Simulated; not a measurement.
# Be2Ni2Mg10, LDA +U: a self-consistent calculation at fixed positions

Program: an electronic-structure code (development build), plane waves with its own PAW datasets. The cell is a known structure type with other elements put in, at an estimated volume. It was generated, and needn't be a real material.

## Input

Lengths are in Å, energies in eV and positions fractional. Keys for the starting density, mixing and convergence are left out.

```yaml
crystal:
  lattice:
    - [4.150581, 0.0, 0.0]
    - [2.075291, -4.624434, 0.0]
    - [0.0, 0.0, -12.772031]
  atoms:
    - { symbol: Be, position: [0.60948, 0.78104, 0.75] }
    - { symbol: Be, position: [0.39052, 0.21896, 0.25] }
    - { symbol: Ni, position: [0.3254, 0.3492, 0.75] }
    - { symbol: Ni, position: [0.6746, 0.6508, 0.25] }
    - { symbol: Mg, position: [0.9031, 0.1938, 0.8586] }
    - { symbol: Mg, position: [0.0969, 0.8062, 0.3586] }
    - { symbol: Mg, position: [0.0969, 0.8062, 0.1414] }
    - { symbol: Mg, position: [0.9031, 0.1938, 0.6414] }
    - { symbol: Mg, position: [0.2067, 0.5866, 0.92338] }
    - { symbol: Mg, position: [0.7933, 0.4134, 0.42338] }
    - { symbol: Mg, position: [0.7933, 0.4134, 0.07662] }
    - { symbol: Mg, position: [0.2067, 0.5866, 0.57662] }
    - { symbol: Mg, position: [0.5, 0.0, 0.0] }
    - { symbol: Mg, position: [0.5, 0.0, 0.5] }
kpoints:
  mp_grid: { grid: [5, 4, 2], shift: [0.0, 0.5, 0.5] }
magnetization:
  spin_polarized: false
scf:
  occupations: { method: fermi_dirac, width: 0.026 }
  lower_state_search: "off"
hamiltonian:
  pseudopotentials: { kind: paw }
  xc: lda
  hubbard:
    projectors: all-electron-ortho-atomic
    sites: [{ species: Ni, l: d, u_eff: 2.75 }]
basis:
  ecutwfc: 420
```

## Result

- Free energy: -30733.7829 eV per cell, -2195.2702 eV per atom (its zero depends on the PAW datasets)
- Energy extrapolated to zero smearing: -30733.7781 eV per cell
- Valence electrons: 140
- k-points at the start of the run: 10
- Spin: not polarised

Electrons near each atom are the smooth valence density's integral over a sphere (radii in Å: Be 1.31, Ni 1.38, Mg 1.40). The spheres may overlap, only waves up to 11 Å⁻¹ are summed, and the values aren't ionic charges.

| Atom | Electrons |
|---|---|
| Be 1 | 1.30 |
| Be 2 | 1.30 |
| Ni 3 | 17.67 |
| Ni 4 | 17.67 |
| Mg 5 | 9.11 |
| Mg 6 | 9.11 |
| Mg 7 | 9.11 |
| Mg 8 | 9.11 |
| Mg 9 | 9.14 |
| Mg 10 | 9.14 |
| Mg 11 | 9.14 |
| Mg 12 | 9.14 |
| Mg 13 | 9.07 |
| Mg 14 | 9.07 |

Eigenvalues of the Hubbard occupation matrices (for one spin):

- Ni 3 3d: 0.91 0.92 0.93 0.94 0.94
- Ni 4 3d: 0.91 0.92 0.93 0.94 0.94

Long-wave Fourier components of the smooth valence density, as its integral over the cell times exp(-iG·r), in electrons:

| h k l | d, Å | Re | Im |
|---|---|---|---|
| 0 0 2 | 6.386 | -5.53 | 0.00 |
| 0 1 0 | 4.624 | -18.6 | 0.00 |
| 0 1 1 | 4.348 | 39.6 | 0.00 |
| 0 1 -1 | 4.348 | -39.6 | 0.00 |
| 1 0 0 | 3.787 | 3.30 | 0.00 |
| 1 1 0 | 3.787 | 3.26 | 0.00 |
| 0 1 2 | 3.745 | 15.4 | 0.00 |
| 0 1 -2 | 3.745 | 15.4 | 0.00 |
| 1 0 1 | 3.631 | 25.5 | 0.00 |
| 1 0 -1 | 3.631 | -25.5 | 0.00 |
| 1 1 1 | 3.631 | -25.5 | 0.00 |
| 1 1 -1 | 3.631 | 25.5 | 0.00 |
| 1 0 2 | 3.257 | -1.16 | 0.00 |
| 1 0 -2 | 3.257 | -1.16 | 0.00 |

This state isn't known to be the ground state.
